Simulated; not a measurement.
# Lu7Te2Pd2, a composed functional: a self-consistent calculation at fixed positions

Program: an electronic-structure code (development build), plane waves with its own PAW datasets. The cell matches entry 4344166 of the Crystallography Open Database, at 1.047 times its volume per atom.

## Input

Lengths are in Å, energies in eV and positions fractional. Keys for the starting density, mixing and convergence are left out.

```yaml
crystal:
  lattice:
    - [-1.971978, 7.712043, 4.796952]
    - [3.943956, 0.0, 0.0]
    - [1.971978, 7.712043, -4.796952]
  atoms:
    - { symbol: Lu, position: [0.0008, 0.0008, 0.9992] }
    - { symbol: Te, position: [0.2673, 0.7673, 0.7327] }
    - { symbol: Lu, position: [0.9094, 0.2657, 0.378] }
    - { symbol: Lu, position: [0.622, 0.2657, 0.0906] }
    - { symbol: Pd, position: [0.696, 0.9325, 0.831] }
    - { symbol: Pd, position: [0.169, 0.9325, 0.304] }
    - { symbol: Lu, position: [0.3102, 0.6267, 0.0568] }
    - { symbol: Lu, position: [0.9432, 0.6267, 0.6898] }
    - { symbol: Lu, position: [0.2868, 0.4172, 0.4524] }
    - { symbol: Lu, position: [0.5476, 0.4172, 0.7132] }
    - { symbol: Te, position: [0.6611, 0.6611, 0.3389] }
kpoints:
  mp_grid: { grid: [3, 5, 3], shift: [0.5, 0.5, 0.5] }
magnetization:
  spin_polarized: false
scf:
  occupations: { method: cold, width: 0.0475 }
  lower_state_search: "off"
hamiltonian:
  pseudopotentials: { kind: paw }
  xc: { exchange: r2scan, correlation: pbesol }
basis:
  ecutwfc: 500
```

## Result

- Free energy: -131294.0223 eV per cell, -11935.8202 eV per atom (its zero depends on the PAW datasets)
- Energy extrapolated to zero smearing: -131294.0236 eV per cell
- Valence electrons: 243
- k-points at the start of the run: 16
- Spin: not polarised

Electrons near each atom are the smooth valence density's integral over a sphere (radii in Å: Lu 1.40, Te 1.40, Pd 1.40). The spheres may overlap, only waves up to 11 Å⁻¹ are summed, and the values aren't ionic charges.

| Atom | Electrons |
|---|---|
| Lu 1 | 22.69 |
| Te 2 | 14.31 |
| Lu 3 | 22.75 |
| Lu 4 | 22.75 |
| Pd 5 | 17.41 |
| Pd 6 | 17.41 |
| Lu 7 | 22.82 |
| Lu 8 | 22.82 |
| Lu 9 | 22.80 |
| Lu 10 | 22.80 |
| Te 11 | 14.31 |

Long-wave Fourier components of the smooth valence density, as its integral over the cell times exp(-iG·r), in electrons:

| h k l | d, Å | Re | Im |
|---|---|---|---|
| 0 0 1 | 8.147 | 5.14 | 1.69 |
| 1 0 0 | 8.147 | 5.14 | -1.69 |
| 1 0 1 | 7.712 | -26.1 | 0.00 |
| 1 0 -1 | 4.797 | 2.30 | 16.3 |
| 1 0 2 | 4.532 | 2.55 | -1.79 |
| 2 0 1 | 4.532 | 2.55 | 1.79 |
| 0 0 2 | 4.073 | -6.82 | 6.59 |
| 2 0 0 | 4.073 | -6.82 | -6.59 |
| 2 0 2 | 3.856 | -8.86 | 0.00 |
| 0 1 1 | 3.821 | 8.32 | 0.00 |
| 1 -1 0 | 3.821 | 8.32 | 0.00 |
| 0 1 0 | 3.648 | -24.4 | 1.51 |
| 1 -1 -1 | 3.648 | -24.4 | 1.51 |
| 0 1 2 | 3.297 | 10.9 | -0.74 |

This state isn't known to be the ground state.
